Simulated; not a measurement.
# Cr2O6, a composed functional: a self-consistent calculation at fixed positions

Program: an electronic-structure code (development build), plane waves with its own PAW datasets. The cell is a known structure type with other elements put in, at an estimated volume. It was generated, and needn't be a real material.

## Input

Lengths are in Å, energies in eV and positions fractional. Keys for the starting density, mixing and convergence are left out.

```yaml
crystal:
  lattice:
    - [4.467027, 0.0, 0.0]
    - [-2.233513, 1.28952, 4.118261]
    - [2.233513, -3.868561, 0.0]
  atoms:
    - { symbol: Cr, position: [0.0, 0.0, 0.0] }
    - { symbol: Cr, position: [0.5, 0.5, 0.5] }
    - { symbol: O, position: [0.8919, 0.75, 0.25] }
    - { symbol: O, position: [0.25, 0.75, 0.6081] }
    - { symbol: O, position: [0.6081, 0.75, 0.8919] }
    - { symbol: O, position: [0.1081, 0.25, 0.75] }
    - { symbol: O, position: [0.75, 0.25, 0.3919] }
    - { symbol: O, position: [0.3919, 0.25, 0.1081] }
kpoints:
  mp_grid: { grid: [5, 5, 5], shift: [0.0, 0.0, 0.0] }
magnetization:
  spin_polarized: false
scf:
  occupations: { method: fermi_dirac }
  lower_state_search: "off"
hamiltonian:
  pseudopotentials: { kind: paw }
  xc: { exchange: slater, correlation: pbe }
basis:
  ecutwfc: 420
```

## Result

- Free energy: -9876.3116 eV per cell, -1234.5390 eV per atom (its zero depends on the PAW datasets)
- Energy extrapolated to zero smearing: -9876.2792 eV per cell
- Valence electrons: 64
- k-points at the start of the run: 19
- Spin: not polarised

Electrons near each atom are the smooth valence density's integral over a sphere (radii in Å: Cr 1.40, O 0.95). The spheres may overlap, only waves up to 11 Å⁻¹ are summed, and the values aren't ionic charges.

| Atom | Electrons |
|---|---|
| Cr 1 | 16.53 |
| Cr 2 | 16.53 |
| O 3 | 5.63 |
| O 4 | 5.63 |
| O 5 | 5.63 |
| O 6 | 5.63 |
| O 7 | 5.63 |
| O 8 | 5.63 |

Long-wave Fourier components of the smooth valence density, as its integral over the cell times exp(-iG·r), in electrons:

| h k l | d, Å | Re | Im |
|---|---|---|---|
| 0 1 -1 | 3.279 | 21.6 | 0.00 |
| 1 0 1 | 3.279 | 21.6 | 0.00 |
| 1 -1 0 | 3.279 | 21.6 | 0.00 |
| 0 1 1 | 2.414 | 13.6 | 0.00 |
| 1 1 0 | 2.414 | 13.6 | 0.00 |
| 1 -2 1 | 2.414 | 13.6 | 0.00 |
| 1 -1 2 | 2.233 | 4.63 | 0.00 |
| 2 -1 1 | 2.233 | 4.63 | 0.00 |
| 1 0 -1 | 2.233 | 4.63 | 0.00 |
| 0 2 0 | 2.059 | -5.03 | 0.00 |
| 1 -2 2 | 1.963 | 14.5 | 0.00 |
| 1 0 2 | 1.963 | -14.5 | 0.00 |
| 1 1 -1 | 1.963 | -14.5 | 0.00 |
| 1 -1 -1 | 1.963 | 14.5 | 0.00 |

This state isn't known to be the ground state.
